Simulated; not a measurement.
# O4Ba2Zr, PBE: a self-consistent calculation at fixed positions

Program: an electronic-structure code (development build), plane waves with its own PAW datasets. The cell is strained, with displaced atoms. It was generated, and needn't be a real material.

## Input

Lengths are in Å, energies in eV and positions fractional. Keys for the starting density, mixing and convergence are left out.

```yaml
crystal:
  lattice:
    - [-0.000207, 4.162997, -0.000228]
    - [4.161341, -0.000207, 0.000334]
    - [2.080027, 2.081763, -6.725465]
  atoms:
    - { symbol: O, position: [0.202059, 0.196208, 0.640496] }
    - { symbol: O, position: [0.802596, 0.789878, 0.355116] }
    - { symbol: Ba, position: [0.282533, 0.365078, 0.298582] }
    - { symbol: Ba, position: [0.681, 0.663012, 0.692266] }
    - { symbol: Zr, position: [0.016452, 0.069773, 0.995202] }
    - { symbol: O, position: [0.483729, 0.037657, 0.977196] }
    - { symbol: O, position: [0.016603, 0.505153, 0.996675] }
kpoints:
  mp_grid: { grid: [5, 5, 3], shift: [0.5, 0.5, 0.0] }
magnetization:
  spin_polarized: false
scf:
  occupations: { method: fermi_dirac, width: 0.0291 }
  lower_state_search: "off"
hamiltonian:
  pseudopotentials: { kind: paw }
  xc: pbe
basis:
  ecutwfc: 420
```

## Result

- Free energy: -18362.4140 eV per cell, -2623.2020 eV per atom (its zero depends on the PAW datasets)
- Energy extrapolated to zero smearing: -18362.4140 eV per cell
- Valence electrons: 56
- k-points at the start of the run: 38
- Spin: not polarised

Electrons near each atom are the smooth valence density's integral over a sphere (radii in Å: O 0.95, Ba 1.40, Zr 1.40). The spheres may overlap, only waves up to 11 Å⁻¹ are summed, and the values aren't ionic charges.

| Atom | Electrons |
|---|---|
| O 1 | 5.61 |
| O 2 | 5.62 |
| Ba 3 | 7.49 |
| Ba 4 | 7.50 |
| Zr 5 | 10.71 |
| O 6 | 5.76 |
| O 7 | 5.82 |

Long-wave Fourier components of the smooth valence density, as its integral over the cell times exp(-iG·r), in electrons:

| h k l | d, Å | Re | Im |
|---|---|---|---|
| 0 0 1 | 6.726 | 9.10 | 1.03 |
| 1 0 1 | 3.977 | 5.25 | -3.49 |
| 1 0 0 | 3.977 | 7.53 | -2.31 |
| 0 1 0 | 3.976 | 3.59 | -3.63 |
| 0 1 1 | 3.975 | 7.00 | -2.77 |
| 0 0 2 | 3.363 | 7.34 | 1.53 |
| 1 0 2 | 3.051 | 2.92 | -1.45 |
| 1 0 -1 | 3.051 | 4.36 | -0.35 |
| 0 1 -1 | 3.050 | 3.17 | -5.26 |
| 0 1 2 | 3.050 | 3.20 | -2.94 |
| 1 -1 0 | 2.943 | 12.0 | 1.47 |
| 1 1 1 | 2.943 | 11.2 | -1.66 |
| 1 -1 1 | 2.696 | -8.62 | 0.34 |
| 1 -1 -1 | 2.696 | -11.8 | 0.93 |

This state isn't known to be the ground state.
